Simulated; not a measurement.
# O2HgCsRb, r2SCAN: a self-consistent calculation at fixed positions

Program: an electronic-structure code (development build), plane waves with its own PAW datasets. The cell is a crystal's, with a point defect. It was generated, and needn't be a real material.

## Input

Lengths are in Å, energies in eV and positions fractional. Keys for the starting density, mixing and convergence are left out.

```yaml
crystal:
  lattice:
    - [0.000578, 4.308926, -0.01154]
    - [4.313411, 0.000578, 0.007775]
    - [2.144027, 2.173999, -7.214188]
  atoms:
    - { symbol: O, position: [0.157265, 0.146584, 0.716707] }
    - { symbol: O, position: [0.831042, 0.816921, 0.282674] }
    - { symbol: Hg, position: [0.046614, 0.976761, 0.989076] }
    - { symbol: Cs, position: [0.331408, 0.317383, 0.323005] }
    - { symbol: Rb, position: [0.661869, 0.64297, 0.664215] }
kpoints:
  mp_grid: { grid: [5, 4, 3], shift: [0.0, 0.0, 0.5] }
magnetization:
  spin_polarized: false
scf:
  occupations: { method: fermi_dirac }
  lower_state_search: "off"
hamiltonian:
  pseudopotentials: { kind: paw }
  xc: r2scan
basis:
  ecutwfc: 500
```

## Result

- Free energy: -23929.1244 eV per cell, -4785.8249 eV per atom (its zero depends on the PAW datasets)
- Energy extrapolated to zero smearing: -23929.1244 eV per cell
- Valence electrons: 50
- k-points at the start of the run: 31
- Spin: not polarised

Electrons near each atom are the smooth valence density's integral over a sphere (radii in Å: O 0.95, Hg 1.40, Cs 1.40, Rb 1.40). The spheres may overlap, only waves up to 11 Å⁻¹ are summed, and the values aren't ionic charges.

| Atom | Electrons |
|---|---|
| O 1 | 5.58 |
| O 2 | 5.53 |
| Hg 3 | 18.72 |
| Cs 4 | 6.71 |
| Rb 5 | 7.47 |

Long-wave Fourier components of the smooth valence density, as its integral over the cell times exp(-iG·r), in electrons:

| h k l | d, Å | Re | Im |
|---|---|---|---|
| 0 0 1 | 7.212 | 8.55 | 1.23 |
| 0 1 0 | 4.137 | 15.0 | 2.91 |
| 1 0 1 | 4.135 | 17.3 | -4.21 |
| 0 1 1 | 4.128 | 17.7 | 2.56 |
| 1 0 0 | 4.123 | 14.8 | -3.57 |
| 0 0 2 | 3.606 | -0.39 | 0.64 |
| 1 0 2 | 3.217 | 13.1 | -1.61 |
| 0 1 -1 | 3.216 | 12.1 | 0.75 |
| 0 1 2 | 3.205 | 12.7 | 4.34 |
| 1 0 -1 | 3.200 | 11.2 | -5.07 |
| 1 1 1 | 3.049 | 28.5 | 1.71 |
| 1 -1 0 | 3.048 | 27.8 | -6.87 |
| 1 -1 1 | 2.814 | 6.18 | -2.84 |
| 1 1 2 | 2.809 | 9.11 | 0.34 |

This state isn't known to be the ground state.
